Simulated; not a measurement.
# F6FeSn, PBE +U with spin-orbit coupling: a self-consistent calculation at fixed positions

Program: an electronic-structure code (development build), plane waves with its own PAW datasets. The cell is strained, with displaced atoms. It was generated, and needn't be a real material.

## Input

Lengths are in Å, energies in eV and positions fractional. Keys for the starting density, mixing and convergence are left out.

```yaml
crystal:
  lattice:
    - [5.222774, 0.048044, 0.004282]
    - [-2.56978, 4.506548, -0.087277]
    - [-2.593709, 1.398724, 4.801319]
  atoms:
    - { symbol: F, position: [0.43233, 0.968072, 0.225353] }
    - { symbol: F, position: [0.990673, 0.184638, 0.219061] }
    - { symbol: F, position: [0.857897, 0.5704, 0.288966] }
    - { symbol: F, position: [0.589716, 0.046886, 0.714619] }
    - { symbol: F, position: [0.004023, 0.788108, 0.799706] }
    - { symbol: F, position: [0.179085, 0.402179, 0.75771] }
    - { symbol: Fe, position: [0.505981, 0.518085, 0.48315], spin: 4, spin_axis: [-0.46041, 0.24829, 0.85228] }
    - { symbol: Sn, position: [0.970296, 0.00213, 0.995446] }
kpoints:
  mp_grid: { grid: [4, 4, 4], shift: [0.0, 0.5, 0.5] }
magnetization:
  noncollinear: true
  spin_orbit: true
scf:
  occupations: { method: fermi_dirac }
hamiltonian:
  pseudopotentials: { kind: paw_fr }
  xc: pbe
  hubbard:
    projectors: all-electron-ortho-atomic
    sites: [{ species: Fe, l: d, u_eff: 2.37 }]
basis:
  ecutwfc: 420
```

## Result

- Free energy: -15355.6461 eV per cell, -1919.4558 eV per atom (its zero depends on the PAW datasets)
- Energy extrapolated to zero smearing: -15355.6461 eV per cell
- Valence electrons: 72
- k-points at the start of the run: 64
- Spin: spinor wavefunctions
- Total spin moment of the cell: about (-3.0, 2.2, -1.3) μB

Electrons near each atom are the smooth valence density's integral over a sphere (radii in Å: F 0.96, Fe 1.40, Sn 1.40). The spheres may overlap, only waves up to 11 Å⁻¹ are summed, and the values aren't ionic charges. The spin moments are the program's own, under a smooth weight round each atom that overlaps its neighbours', so an atom can show some of a neighbour's spin and they needn't add up to the total.

| Atom | Electrons | Spin moment (x, y, z), μB |
|---|---|---|
| F 1 | 6.65 | -0.06, 0.04, -0.03 |
| F 2 | 6.77 | -0.02, 0.01, -0.01 |
| F 3 | 6.65 | -0.03, 0.03, -0.01 |
| F 4 | 6.72 | -0.04, 0.03, -0.01 |
| F 5 | 6.69 | -0.02, 0.02, -0.01 |
| F 6 | 6.69 | -0.02, 0.01, -0.01 |
| Fe 7 | 14.39 | -2.72, 2.01, -1.13 |
| Sn 8 | 12.93 | 0.00, 0.00, 0.00 |

Eigenvalues of the Hubbard occupation matrices (spin and orbital together):

- Fe 7 3d: 0.02 0.02 0.04 0.08 1.00 1.00 1.00 1.00 1.00 1.00

Long-wave Fourier components of the smooth valence density, as its integral over the cell times exp(-iG·r), in electrons:

| h k l | d, Å | Re | Im |
|---|---|---|---|
| 0 0 1 | 4.829 | -1.14 | -1.19 |
| 0 1 0 | 4.368 | 2.59 | 0.21 |
| 1 0 0 | 4.329 | 5.17 | 2.53 |
| 1 -1 -1 | 4.263 | 2.11 | 0.70 |
| 1 0 -1 | 3.889 | 19.2 | -2.08 |
| 1 -1 0 | 3.850 | 12.8 | 2.89 |
| 0 1 1 | 3.777 | 21.2 | -0.33 |
| 0 1 -1 | 2.881 | 21.7 | -1.56 |
| 1 0 1 | 2.813 | 24.7 | -0.50 |
| 1 -1 -2 | 2.791 | 18.1 | -4.81 |
| 1 1 0 | 2.634 | 4.67 | 1.18 |
| 2 -1 -1 | 2.611 | 6.18 | 2.91 |
| 1 -2 -1 | 2.593 | 1.85 | 4.04 |
| 1 0 -2 | 2.464 | -7.51 | -1.91 |

This state isn't known to be the ground state.
